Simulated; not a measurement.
# BaO, a composed functional: a self-consistent calculation at fixed positions

Program: an electronic-structure code (development build), plane waves with its own PAW datasets. The cell matches entry 1011362 of the Crystallography Open Database, at 1.016 times its volume per atom.

## Input

Lengths are in Å, energies in eV and positions fractional. Keys for the starting density, mixing and convergence are left out.

```yaml
crystal:
  lattice:
    - [0.0, 2.76274234, 2.76274234]
    - [2.76274234, 0.0, 2.76274234]
    - [2.76274234, 2.76274234, 0.0]
  atoms:
    - { symbol: Ba, position: [0.0, 0.0, 0.0] }
    - { symbol: O, position: [0.5, 0.5, 0.5] }
kpoints:
  mp_grid: { grid: [6, 6, 6], shift: [0.0, 0.0, 0.0] }
magnetization:
  spin_polarized: false
scf:
  occupations: { method: fermi_dirac }
  lower_state_search: "off"
hamiltonian:
  pseudopotentials: { kind: paw }
  xc: { exchange: r2scan, correlation: pbe }
basis:
  ecutwfc: 500
```

## Result

- Free energy: -6535.3969 eV per cell, -3267.6985 eV per atom (its zero depends on the PAW datasets)
- Energy extrapolated to zero smearing: -6535.3969 eV per cell
- Valence electrons: 16
- k-points at the start of the run: 16
- Spin: not polarised

Electrons near each atom are the smooth valence density's integral over a sphere (radii in Å: Ba 1.40, O 0.95). The spheres may overlap, only waves up to 11 Å⁻¹ are summed, and the values aren't ionic charges.

| Atom | Electrons |
|---|---|
| Ba 1 | 7.41 |
| O 2 | 5.64 |

Long-wave Fourier components of the smooth valence density, as its integral over the cell times exp(-iG·r), in electrons:

| h k l | d, Å | Re | Im |
|---|---|---|---|
| 0 1 0 | 3.190 | -1.00 | 0.00 |
| 1 0 0 | 3.190 | -1.00 | 0.00 |
| 0 0 1 | 3.190 | -1.00 | 0.00 |
| 1 1 1 | 3.190 | -1.00 | 0.00 |
| 0 1 1 | 2.763 | 7.35 | 0.00 |
| 1 0 1 | 2.763 | 7.35 | 0.00 |
| 1 1 0 | 2.763 | 7.35 | 0.00 |
| 0 1 -1 | 1.954 | 3.66 | 0.00 |
| 1 0 -1 | 1.954 | 3.66 | 0.00 |
| 1 1 2 | 1.954 | 3.66 | 0.00 |
| 1 2 1 | 1.954 | 3.66 | 0.00 |
| 1 -1 0 | 1.954 | 3.66 | 0.00 |
| 2 1 1 | 1.954 | 3.66 | 0.00 |
| 0 2 1 | 1.666 | -2.04 | 0.00 |

This state isn't known to be the ground state.
